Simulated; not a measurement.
# YbO2Li, r2SCAN: a self-consistent calculation at fixed positions

Program: an electronic-structure code (development build), plane waves with its own PAW datasets. The cell is a known structure type with other elements put in, then strained and with its atoms displaced. It was generated, and needn't be a real material.

## Input

Lengths are in Å, energies in eV and positions fractional. Keys for the starting density, mixing and convergence are left out.

```yaml
crystal:
  lattice:
    - [1.655778, 2.720407, -0.004621]
    - [-1.545468, 2.656719, -0.011743]
    - [0.01274, -0.016902, 5.47308]
  atoms:
    - { symbol: Yb, position: [0.971028, 0.022486, 0.999587] }
    - { symbol: O, position: [0.32537, 0.378954, 0.232244] }
    - { symbol: O, position: [0.652799, 0.689253, 0.73988] }
    - { symbol: Li, position: [0.993548, 0.020624, 0.508476] }
kpoints:
  mp_grid: { grid: [6, 7, 4], shift: [0.0, 0.5, 0.5] }
magnetization:
  spin_polarized: false
scf:
  occupations: { method: fermi_dirac, width: 0.0906 }
  lower_state_search: standard
hamiltonian:
  pseudopotentials: { kind: paw }
  xc: r2scan
basis:
  ecutwfc: 500
```

## Result

- Free energy: -15153.0914 eV per cell, -3788.2728 eV per atom (its zero depends on the PAW datasets)
- Energy extrapolated to zero smearing: -15153.0131 eV per cell
- Valence electrons: 39
- k-points at the start of the run: 84
- Spin: not polarised

Electrons near each atom are the smooth valence density's integral over a sphere (radii in Å: Yb 1.40, O 0.95, Li 1.40). The spheres may overlap, only waves up to 11 Å⁻¹ are summed, and the values aren't ionic charges.

| Atom | Electrons |
|---|---|
| Yb 1 | 22.34 |
| O 2 | 5.71 |
| O 3 | 5.68 |
| Li 4 | 2.84 |

Long-wave Fourier components of the smooth valence density, as its integral over the cell times exp(-iG·r), in electrons:

| h k l | d, Å | Re | Im |
|---|---|---|---|
| 0 0 1 | 5.473 | 18.6 | 0.23 |
| 1 0 0 | 2.799 | 12.7 | 2.60 |
| 0 0 2 | 2.736 | 8.81 | -1.61 |
| 0 1 0 | 2.701 | 12.2 | -1.37 |
| 1 1 0 | 2.687 | 13.5 | 0.98 |
| 1 0 1 | 2.493 | 5.76 | 1.62 |
| 1 0 -1 | 2.491 | 19.2 | 2.28 |
| 0 1 -1 | 2.429 | 18.3 | -3.79 |
| 1 1 -1 | 2.418 | 5.64 | 2.21 |
| 0 1 1 | 2.416 | 5.98 | -0.83 |
| 1 1 1 | 2.406 | 19.2 | 0.45 |
| 1 0 2 | 1.958 | 15.4 | 2.71 |
| 1 0 -2 | 1.956 | 16.2 | 1.90 |
| 0 1 -2 | 1.929 | 16.0 | -3.03 |

This state isn't known to be the ground state.
